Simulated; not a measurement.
# F3KMn, PBE: a self-consistent calculation at fixed positions

Program: an electronic-structure code (development build), plane waves with its own PAW datasets. The cell is strained, with displaced atoms. It was generated, and needn't be a real material.

## Input

Lengths are in Å, energies in eV and positions fractional. Keys for the starting density, mixing and convergence are left out.

```yaml
crystal:
  lattice:
    - [4.230799, 0.018064, -0.059387]
    - [0.018064, 4.010044, 0.072314]
    - [-0.059387, 0.072314, 4.038089]
  atoms:
    - { symbol: F, position: [0.499, 0.969344, 0.988108] }
    - { symbol: F, position: [0.983869, 0.462999, 0.977401] }
    - { symbol: F, position: [0.99402, 0.995567, 0.528372] }
    - { symbol: K, position: [0.474565, 0.510657, 0.489931] }
    - { symbol: Mn, position: [0.993747, 0.988789, 0.011711] }
kpoints:
  mp_grid: { grid: [4, 5, 5], shift: [0.0, 0.5, 0.0] }
magnetization:
  spin_polarized: false
scf:
  occupations: { method: fermi_dirac }
  lower_state_search: "off"
hamiltonian:
  pseudopotentials: { kind: paw }
  xc: pbe
basis:
  ecutwfc: 420
```

## Result

- Free energy: -7863.4045 eV per cell, -1572.6809 eV per atom (its zero depends on the PAW datasets)
- Energy extrapolated to zero smearing: -7863.2964 eV per cell
- Valence electrons: 45
- k-points at the start of the run: 51
- Spin: not polarised

Electrons near each atom are the smooth valence density's integral over a sphere (radii in Å: F 0.96, K 1.40, Mn 1.40). The spheres may overlap, only waves up to 11 Å⁻¹ are summed, and the values aren't ionic charges.

| Atom | Electrons |
|---|---|
| F 1 | 6.70 |
| F 2 | 6.73 |
| F 3 | 6.72 |
| K 4 | 7.84 |
| Mn 5 | 14.71 |

Long-wave Fourier components of the smooth valence density, as its integral over the cell times exp(-iG·r), in electrons:

| h k l | d, Å | Re | Im |
|---|---|---|---|
| 1 0 0 | 4.229 | 11.9 | 0.28 |
| 0 0 1 | 4.035 | 11.8 | 1.16 |
| 0 1 0 | 4.008 | 11.8 | 1.19 |
| 1 0 -1 | 2.963 | 9.86 | 0.63 |
| 1 1 0 | 2.923 | 10.0 | -0.93 |
| 0 1 1 | 2.896 | 9.91 | 0.20 |
| 1 -1 0 | 2.895 | 9.64 | 2.55 |
| 1 0 1 | 2.878 | 9.36 | 2.34 |
| 0 1 -1 | 2.793 | 9.32 | -0.13 |
| 1 -1 -1 | 2.405 | -8.77 | 1.37 |
| 1 1 1 | 2.374 | -8.34 | -3.19 |
| 1 1 -1 | 2.360 | -8.93 | -1.11 |
| 1 -1 1 | 2.303 | -8.59 | -0.73 |
| 2 0 0 | 2.115 | 23.6 | 2.86 |

This state isn't known to be the ground state.
